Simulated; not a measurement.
# AuSc, r2SCAN: a self-consistent calculation at fixed positions

Program: an electronic-structure code (development build), plane waves with its own PAW datasets. The cell is a crystal's, with a point defect. It was generated, and needn't be a real material.

## Input

Lengths are in Å, energies in eV and positions fractional. Keys for the starting density, mixing and convergence are left out.

```yaml
crystal:
  lattice:
    - [3.338555, 0.061754, 0.016159]
    - [0.061754, 3.336964, 0.001724]
    - [0.016159, 0.001724, 3.357205]
  atoms:
    - { symbol: Au, position: [0.574244, 0.536208, 0.454351] }
    - { symbol: Sc, position: [0.966985, 0.949133, 0.014057] }
kpoints:
  mp_grid: { grid: [5, 5, 5], shift: [0.5, 0.0, 0.0] }
magnetization:
  spin_polarized: false
scf:
  occupations: { method: fermi_dirac, width: 0.135 }
  lower_state_search: "off"
hamiltonian:
  pseudopotentials: { kind: paw }
  xc: r2scan
basis:
  ecutwfc: 500
```

## Result

- Free energy: -15305.3350 eV per cell, -7652.6675 eV per atom (its zero depends on the PAW datasets)
- Energy extrapolated to zero smearing: -15305.3010 eV per cell
- Valence electrons: 30
- k-points at the start of the run: 63
- Spin: not polarised

Electrons near each atom are the smooth valence density's integral over a sphere (radii in Å: Au 1.40, Sc 1.40). The spheres may overlap, only waves up to 11 Å⁻¹ are summed, and the values aren't ionic charges.

| Atom | Electrons |
|---|---|
| Au 1 | 18.10 |
| Sc 2 | 9.72 |

Long-wave Fourier components of the smooth valence density, as its integral over the cell times exp(-iG·r), in electrons:

| h k l | d, Å | Re | Im |
|---|---|---|---|
| 0 0 1 | 3.357 | -5.48 | -4.29 |
| 1 0 0 | 3.337 | -4.74 | 7.24 |
| 0 1 0 | 3.335 | -5.97 | 5.09 |
| 1 1 0 | 2.404 | 11.4 | -3.36 |
| 1 0 1 | 2.378 | 13.9 | -1.03 |
| 0 1 1 | 2.367 | 13.8 | 1.68 |
| 0 1 -1 | 2.365 | 12.4 | -2.47 |
| 1 0 -1 | 2.355 | 11.2 | -4.70 |
| 1 -1 0 | 2.317 | 13.4 | -2.62 |
| 1 1 1 | 1.961 | -2.52 | 4.36 |
| 1 1 -1 | 1.948 | -0.40 | 7.78 |
| 1 -1 1 | 1.912 | -2.62 | -1.08 |
| 1 -1 -1 | 1.901 | -1.66 | 3.09 |
| 0 0 2 | 1.679 | 7.13 | 2.18 |

This state isn't known to be the ground state.
